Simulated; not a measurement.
# Yb4Cd4Au4, a composed functional: a self-consistent calculation at fixed positions

Program: an electronic-structure code (development build), plane waves with its own PAW datasets. The cell is a slab in vacuum. It was generated, and needn't be a real material.

## Input

Lengths are in Å, energies in eV and positions fractional. Keys for the starting density, mixing and convergence are left out.

```yaml
crystal:
  lattice:
    - [7.296697, 0.0, 0.0]
    - [-0.004264, 4.315798, 0.0]
    - [0.0, 0.0, 21.210117]
  atoms:
    - { symbol: Yb, position: [0.03912, 0.248132, 0.010866] }
    - { symbol: Yb, position: [0.455419, 0.740558, 0.211011] }
    - { symbol: Yb, position: [0.542892, 0.236342, 0.06865] }
    - { symbol: Yb, position: [0.945051, 0.749103, 0.263154] }
    - { symbol: Cd, position: [0.139566, 0.228556, 0.16532] }
    - { symbol: Cd, position: [0.348744, 0.737252, 0.368034] }
    - { symbol: Cd, position: [0.631612, 0.241691, 0.319415] }
    - { symbol: Cd, position: [0.855363, 0.760156, 0.112989] }
    - { symbol: Au, position: [0.226888, 0.231662, 0.283739] }
    - { symbol: Au, position: [0.241937, 0.753448, 0.087197] }
    - { symbol: Au, position: [0.733952, 0.248996, 0.194312] }
    - { symbol: Au, position: [0.719998, 0.749608, 0.396575] }
kpoints:
  mp_grid: { grid: [3, 4, 1], shift: [0.5, 0.0, 0.0] }
magnetization:
  spin_polarized: false
scf:
  occupations: { method: gaussian, width: 0.0662 }
  lower_state_search: standard
hamiltonian:
  pseudopotentials: { kind: paw }
  xc: { exchange: r2scan, correlation: pbesol }
basis:
  ecutwfc: 500
```

## Result

- Free energy: -141089.6397 eV per cell, -11757.4700 eV per atom (its zero depends on the PAW datasets)
- Energy extrapolated to zero smearing: -141089.6258 eV per cell
- Valence electrons: 252
- k-points at the start of the run: 7
- Spin: not polarised

Electrons near each atom are the smooth valence density's integral over a sphere (radii in Å: Yb 1.40, Cd 1.40, Au 1.40). The spheres may overlap, only waves up to 11 Å⁻¹ are summed, and the values aren't ionic charges.

| Atom | Electrons |
|---|---|
| Yb 1 | 21.97 |
| Yb 2 | 22.03 |
| Yb 3 | 21.98 |
| Yb 4 | 22.02 |
| Cd 5 | 18.91 |
| Cd 6 | 18.67 |
| Cd 7 | 18.80 |
| Cd 8 | 18.82 |
| Au 9 | 17.95 |
| Au 10 | 17.95 |
| Au 11 | 18.00 |
| Au 12 | 17.80 |

Long-wave Fourier components of the smooth valence density, as the integral over the cell of the density times exp(-iG·r), in electrons:

| h k l | d, Å | Re | Im |
|---|---|---|---|
| 0 0 1 | 21.210 | 55.9 | -178 |
| 0 0 2 | 10.605 | -43.1 | -32.7 |
| 1 0 0 | 7.297 | -2.04 | 0.65 |
| 0 0 3 | 7.070 | 22.8 | -21.6 |
| 1 0 1 | 6.900 | 27.1 | -3.15 |
| 1 0 -1 | 6.900 | 21.4 | -22.2 |
| 1 0 2 | 6.011 | 1.60 | -19.1 |
| 1 0 -2 | 6.011 | 16.1 | 13.8 |
| 0 0 4 | 5.303 | -7.75 | -27.4 |
| 1 0 3 | 5.077 | 2.52 | 8.69 |
| 1 0 -3 | 5.077 | -6.60 | -22.7 |
| 0 1 0 | 4.316 | 5.53 | 0.42 |
| 1 0 4 | 4.290 | 16.2 | -3.02 |
| 1 0 -4 | 4.290 | 38.4 | -13.0 |

This state isn't known to be the ground state.
